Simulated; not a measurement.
# S8Y4Cu4, PBE: a self-consistent calculation at fixed positions

Program: an electronic-structure code (development build), plane waves with its own PAW datasets. The cell is a known structure type with other elements put in, then strained and with its atoms displaced. It was generated, and needn't be a real material.

## Input

Lengths are in Å, energies in eV and positions fractional. Keys for the starting density, mixing and convergence are left out.

```yaml
crystal:
  lattice:
    - [13.425403, 0.034143, -0.035158]
    - [0.010121, 3.935433, -0.005982]
    - [-0.016431, -0.009431, 6.254294]
  atoms:
    - { symbol: S, position: [0.292095, 0.248456, 0.212795] }
    - { symbol: S, position: [0.21106, 0.773559, 0.732186] }
    - { symbol: S, position: [0.798138, 0.259774, 0.243955] }
    - { symbol: S, position: [0.703829, 0.73406, 0.759776] }
    - { symbol: S, position: [0.463409, 0.243148, 0.740381] }
    - { symbol: S, position: [0.032292, 0.784214, 0.259415] }
    - { symbol: S, position: [0.959816, 0.235455, 0.759987] }
    - { symbol: S, position: [0.535861, 0.770639, 0.234468] }
    - { symbol: "Y", position: [0.139859, 0.261036, 0.478992] }
    - { symbol: "Y", position: [0.365311, 0.747802, 0.995441] }
    - { symbol: "Y", position: [0.634705, 0.238024, 0.027898] }
    - { symbol: "Y", position: [0.855273, 0.745739, 0.491029] }
    - { symbol: Cu, position: [0.452244, 0.271007, 0.401574] }
    - { symbol: Cu, position: [0.043838, 0.746984, 0.890339] }
    - { symbol: Cu, position: [0.947592, 0.23304, 0.113076] }
    - { symbol: Cu, position: [0.550652, 0.755408, 0.603051] }
kpoints:
  mp_grid: { grid: [2, 5, 3], shift: [0.5, 0.0, 0.5] }
magnetization:
  spin_polarized: false
scf:
  occupations: { method: fermi_dirac }
  lower_state_search: "off"
hamiltonian:
  pseudopotentials: { kind: paw }
  xc: pbe
basis:
  ecutwfc: 420
```

## Result

- Free energy: -49133.3435 eV per cell, -3070.8340 eV per atom (its zero depends on the PAW datasets)
- Energy extrapolated to zero smearing: -49133.3433 eV per cell
- Valence electrons: 168
- k-points at the start of the run: 15
- Spin: not polarised

Electrons near each atom are the smooth valence density's integral over a sphere (radii in Å: S 1.32, Y 1.40, Cu 1.40). The spheres may overlap, only waves up to 11 Å⁻¹ are summed, and the values aren't ionic charges.

| Atom | Electrons |
|---|---|
| S 1 | 5.50 |
| S 2 | 5.44 |
| S 3 | 5.61 |
| S 4 | 5.46 |
| S 5 | 5.56 |
| S 6 | 5.51 |
| S 7 | 5.48 |
| S 8 | 5.54 |
| Y 9 | 8.82 |
| Y 10 | 8.91 |
| Y 11 | 8.88 |
| Y 12 | 8.86 |
| Cu 13 | 18.72 |
| Cu 14 | 18.57 |
| Cu 15 | 18.89 |
| Cu 16 | 18.69 |

Long-wave Fourier components of the smooth valence density, as its integral over the cell times exp(-iG·r), in electrons:

| h k l | d, Å | Re | Im |
|---|---|---|---|
| 1 0 0 | 13.425 | -0.73 | 1.60 |
| 2 0 0 | 6.713 | 53.1 | 1.72 |
| 0 0 1 | 6.254 | -0.17 | -2.55 |
| 1 0 -1 | 5.681 | 28.6 | 1.48 |
| 1 0 1 | 5.658 | 31.3 | -0.75 |
| 2 0 -1 | 4.588 | -23.4 | 1.48 |
| 2 0 1 | 4.564 | 22.9 | 2.53 |
| 3 0 0 | 4.475 | -0.47 | 2.82 |
| 0 1 0 | 3.935 | 1.43 | 0.13 |
| 1 1 0 | 3.782 | 2.17 | 0.77 |
| 1 -1 0 | 3.771 | 3.37 | 1.05 |
| 3 0 -1 | 3.648 | 50.9 | -0.04 |
| 3 0 1 | 3.630 | 53.5 | 3.90 |
| 2 1 0 | 3.402 | 25.3 | -0.51 |

This state isn't known to be the ground state.
